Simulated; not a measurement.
# SmBi2O4Br, r2SCAN +U: a self-consistent calculation at fixed positions

Program: an electronic-structure code (development build), plane waves with its own PAW datasets. The cell is a known structure type with other elements put in, at an estimated volume. It was generated, and needn't be a real material.

## Input

Lengths are in Å, energies in eV and positions fractional. Keys for the starting density, mixing and convergence are left out.

```yaml
crystal:
  lattice:
    - [3.891651, 0.0, 0.0]
    - [0.0, 3.891651, 0.0]
    - [0.0, 0.0, 9.240746]
  atoms:
    - { symbol: Sm, position: [0.0, 0.0, 0.0], spin: 5.0 }
    - { symbol: Bi, position: [0.5, 0.5, 0.7293], spin: 0.0 }
    - { symbol: Bi, position: [0.5, 0.5, 0.2707], spin: 0.0 }
    - { symbol: O, position: [0.5, 0.0, 0.854], spin: 0.0 }
    - { symbol: O, position: [0.0, 0.5, 0.854], spin: 0.0 }
    - { symbol: O, position: [0.5, 0.0, 0.146], spin: 0.0 }
    - { symbol: O, position: [0.0, 0.5, 0.146], spin: 0.0 }
    - { symbol: Br, position: [0.0, 0.0, 0.5], spin: 0.0 }
kpoints:
  mp_grid: { grid: [5, 5, 2], shift: [0.5, 0.5, 0.5] }
magnetization:
  spin_polarized: true
scf:
  occupations: { method: fermi_dirac }
hamiltonian:
  pseudopotentials: { kind: paw }
  xc: r2scan
  hubbard:
    projectors: all-electron-ortho-atomic
    sites: [{ species: Sm, l: f, u_eff: 2.55 }]
    double_counting: amf
basis:
  ecutwfc: 500
```

## Result

- Free energy: -38155.0685 eV per cell, -4769.3836 eV per atom (its zero depends on the PAW datasets)
- Energy extrapolated to zero smearing: -38155.0685 eV per cell
- Valence electrons: 77
- k-points at the start of the run: 25 (the crystal's symmetry wasn't imposed)
- Spin: collinear
- Total spin moment of the cell: about 3.0 μB

Electrons near each atom are the smooth valence density's integral over a sphere (radii in Å: Sm 1.40, Bi 1.40, O 0.95, Br 1.40). The spheres may overlap, only waves up to 11 Å⁻¹ are summed, and the values aren't ionic charges. The spin moments are the program's own, from other spheres that don't overlap.

| Atom | Electrons | Spin moment, μB |
|---|---|---|
| Sm 1 | 13.74 | 2.92 |
| Bi 2 | 12.66 | 0.00 |
| Bi 3 | 12.66 | 0.00 |
| O 4 | 5.73 | 0.00 |
| O 5 | 5.73 | 0.00 |
| O 6 | 5.73 | 0.00 |
| O 7 | 5.73 | 0.00 |
| Br 8 | 6.10 | 0.00 |

Eigenvalues of the Hubbard occupation matrices (spin up; spin down):

- Sm 1 4f: 0.01 0.02 0.04 1.00 1.00 1.00 1.00; 0.01 0.01 0.01 0.01 0.02 0.05 1.00

Long-wave Fourier components of the smooth valence density, as its integral over the cell times exp(-iG·r), in electrons:

| h k l | d, Å | Re | Im |
|---|---|---|---|
| 0 0 1 | 9.241 | 19.0 | 0.00 |
| 0 0 2 | 4.620 | -10.0 | 0.00 |
| 0 1 0 | 3.892 | -4.60 | 0.00 |
| 1 0 0 | 3.892 | -4.60 | 0.00 |
| 0 1 1 | 3.587 | 8.79 | 0.00 |
| 0 1 -1 | 3.587 | 8.79 | 0.00 |
| 1 0 1 | 3.587 | 8.79 | 0.00 |
| 1 0 -1 | 3.587 | 8.79 | 0.00 |
| 0 0 3 | 3.080 | -5.09 | 0.00 |
| 0 1 2 | 2.977 | 26.4 | 0.00 |
| 0 1 -2 | 2.977 | 26.4 | 0.00 |
| 1 0 2 | 2.977 | 26.4 | 0.00 |
| 1 0 -2 | 2.977 | 26.4 | 0.00 |
| 1 1 0 | 2.752 | 7.40 | 0.00 |

This state isn't known to be the ground state. An open f shell has many self-consistent states, and a run often ends in a higher one.
